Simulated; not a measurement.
# V4DyLi, PBE +U: a self-consistent calculation at fixed positions

Program: an electronic-structure code (development build), plane waves with its own PAW datasets. The cell is a known structure type with other elements put in, at an estimated volume. It was generated, and needn't be a real material.

## Input

Lengths are in Å, energies in eV and positions fractional. Keys for the starting density, mixing and convergence are left out.

```yaml
crystal:
  lattice:
    - [4.03816879, 0.0, 0.0]
    - [-2.01908439, 3.49715768, 0.0]
    - [0.0, 0.0, 6.42806665]
  atoms:
    - { symbol: V, position: [0.6667, 0.3333, 0.22249], spin: 2.0 }
    - { symbol: V, position: [0.6666, 0.3333, 0.77751], spin: -2.0 }
    - { symbol: V, position: [0.3333, 0.6667, 0.30839], spin: 2.0 }
    - { symbol: V, position: [0.3334, 0.6667, 0.69161], spin: -2.0 }
    - { symbol: Dy, position: [0.0, 0.0, 0.0], spin: 5.0 }
    - { symbol: Li, position: [0.0, 0.0, 0.5] }
kpoints:
  mp_grid: { grid: [5, 5, 3], shift: [0.0, 0.0, 0.0] }
magnetization:
  spin_polarized: true
scf:
  occupations: { method: fermi_dirac }
hamiltonian:
  pseudopotentials: { kind: paw }
  xc: pbe
  hubbard:
    projectors: all-electron-ortho-atomic
    sites:
      - { species: Dy, l: f, u_eff: 3.59 }
      - { species: V, l: d, u_eff: 3.87 }
basis:
  ecutwfc: 420
```

## Result

- Free energy: -22440.5445 eV per cell, -3740.0908 eV per atom (its zero depends on the PAW datasets)
- Energy extrapolated to zero smearing: -22440.4827 eV per cell
- Valence electrons: 75
- k-points at the start of the run: 38
- Spin: collinear
- Total spin moment of the cell: about 5.2 μB

Electrons near each atom are the smooth valence density's integral over a sphere (radii in Å: V 1.40, Dy 1.40, Li 1.40). The spheres may overlap, only waves up to 11 Å⁻¹ are summed, and the values aren't ionic charges. The spin moments are the program's own, from other spheres that don't overlap.

| Atom | Electrons | Spin moment, μB |
|---|---|---|
| V 1 | 12.58 | 2.53 |
| V 2 | 12.58 | 2.53 |
| V 3 | 12.53 | -2.59 |
| V 4 | 12.53 | -2.59 |
| Dy 5 | 18.20 | 5.15 |
| Li 6 | 3.19 | -0.07 |

Long-wave Fourier components of the smooth valence density, as its integral over the cell times exp(-iG·r), in electrons:

| h k l | d, Å | Re | Im |
|---|---|---|---|
| 0 0 1 | 6.428 | 10.7 | 0.00 |
| 0 1 0 | 3.497 | -2.62 | 0.00 |
| 1 0 0 | 3.497 | -2.63 | 0.00 |
| 1 -1 0 | 3.497 | -2.63 | 0.00 |
| 0 0 2 | 3.214 | -14.8 | 0.00 |
| 0 1 1 | 3.072 | 12.4 | -7.84 |
| 0 1 -1 | 3.072 | 12.4 | -7.84 |
| 1 0 1 | 3.072 | 12.4 | 7.83 |
| 1 0 -1 | 3.072 | 12.4 | 7.85 |
| 1 -1 1 | 3.072 | 12.4 | -7.83 |
| 1 -1 -1 | 3.072 | 12.4 | -7.85 |
| 0 1 2 | 2.366 | 23.5 | 2.37 |
| 0 1 -2 | 2.366 | 23.5 | 2.37 |
| 1 0 2 | 2.366 | 23.5 | -2.37 |

This state isn't known to be the ground state. An open f shell has many self-consistent states, and a run often ends in a higher one.
